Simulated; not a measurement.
# Ba2CaOsO6, PBE: a self-consistent calculation at fixed positions

Program: an electronic-structure code (development build), plane waves with its own PAW datasets. The cell is a slab in vacuum. It was generated, and needn't be a real material.

## Input

Lengths are in Å, energies in eV and positions fractional. Keys for the starting density, mixing and convergence are left out.

```yaml
crystal:
  lattice:
    - [5.902685, 0.0, 0.0]
    - [2.991129, 5.149323, 0.0]
    - [0.0, 0.0, 18.88328711]
  atoms:
    - { symbol: Ba, position: [0.477901, 0.442269, 0.54653633] }
    - { symbol: Ba, position: [0.749258, 0.796117, 0.41057625] }
    - { symbol: Ca, position: [0.765512, 0.816752, 0.5960109] }
    - { symbol: Os, position: [0.139464, 0.143697, 0.46212649] }
    - { symbol: O, position: [0.410181, 0.970037, 0.52573194] }
    - { symbol: O, position: [0.288348, 0.2882, 0.40398911] }
    - { symbol: O, position: [0.82598, 0.276126, 0.42155189] }
    - { symbol: O, position: [0.907316, 0.974259, 0.53953932] }
    - { symbol: O, position: [0.947045, 0.433679, 0.52887254] }
    - { symbol: O, position: [0.288692, 0.787896, 0.4185584] }
kpoints:
  mp_grid: { grid: [4, 4, 1], shift: [0.0, 0.5, 0.0] }
magnetization:
  spin_polarized: false
scf:
  occupations: { method: fermi_dirac }
hamiltonian:
  pseudopotentials: { kind: paw }
  xc: pbe
basis:
  ecutwfc: 420
```

## Result

- Free energy: -28507.1984 eV per cell, -2850.7198 eV per atom (its zero depends on the PAW datasets)
- Energy extrapolated to zero smearing: -28507.0657 eV per cell
- Valence electrons: 82
- k-points at the start of the run: 8
- Spin: not polarised

Electrons near each atom are the smooth valence density's integral over a sphere (radii in Å: Ba 1.40, Ca 1.40, Os 1.40, O 0.95). The spheres may overlap, only waves up to 11 Å⁻¹ are summed, and the values aren't ionic charges.

| Atom | Electrons |
|---|---|
| Ba 1 | 7.34 |
| Ba 2 | 7.34 |
| Ca 3 | 9.07 |
| Os 4 | 15.82 |
| O 5 | 5.74 |
| O 6 | 5.60 |
| O 7 | 5.70 |
| O 8 | 5.65 |
| O 9 | 5.65 |
| O 10 | 5.54 |

Long-wave Fourier components of the smooth valence density, as its integral over the cell times exp(-iG·r), in electrons:

| h k l | d, Å | Re | Im |
|---|---|---|---|
| 0 0 1 | 18.883 | -73.8 | -6.22 |
| 0 0 2 | 9.442 | 52.5 | 10.1 |
| 0 0 3 | 6.294 | -26.0 | -9.85 |
| 0 1 0 | 5.149 | 11.8 | -4.66 |
| 1 1 0 | 5.138 | -9.31 | -10.7 |
| 1 0 0 | 5.104 | 7.57 | -0.40 |
| 0 1 1 | 4.968 | -16.2 | 4.68 |
| 0 1 -1 | 4.968 | -5.61 | 6.27 |
| 1 1 1 | 4.958 | 1.70 | 10.5 |
| 1 1 -1 | 4.958 | 13.5 | 11.6 |
| 1 0 1 | 4.927 | -14.4 | -0.17 |
| 1 0 -1 | 4.927 | -0.42 | 2.97 |
| 0 0 4 | 4.721 | 2.75 | 5.66 |
| 0 1 2 | 4.521 | 17.6 | -5.69 |

This state isn't known to be the ground state.
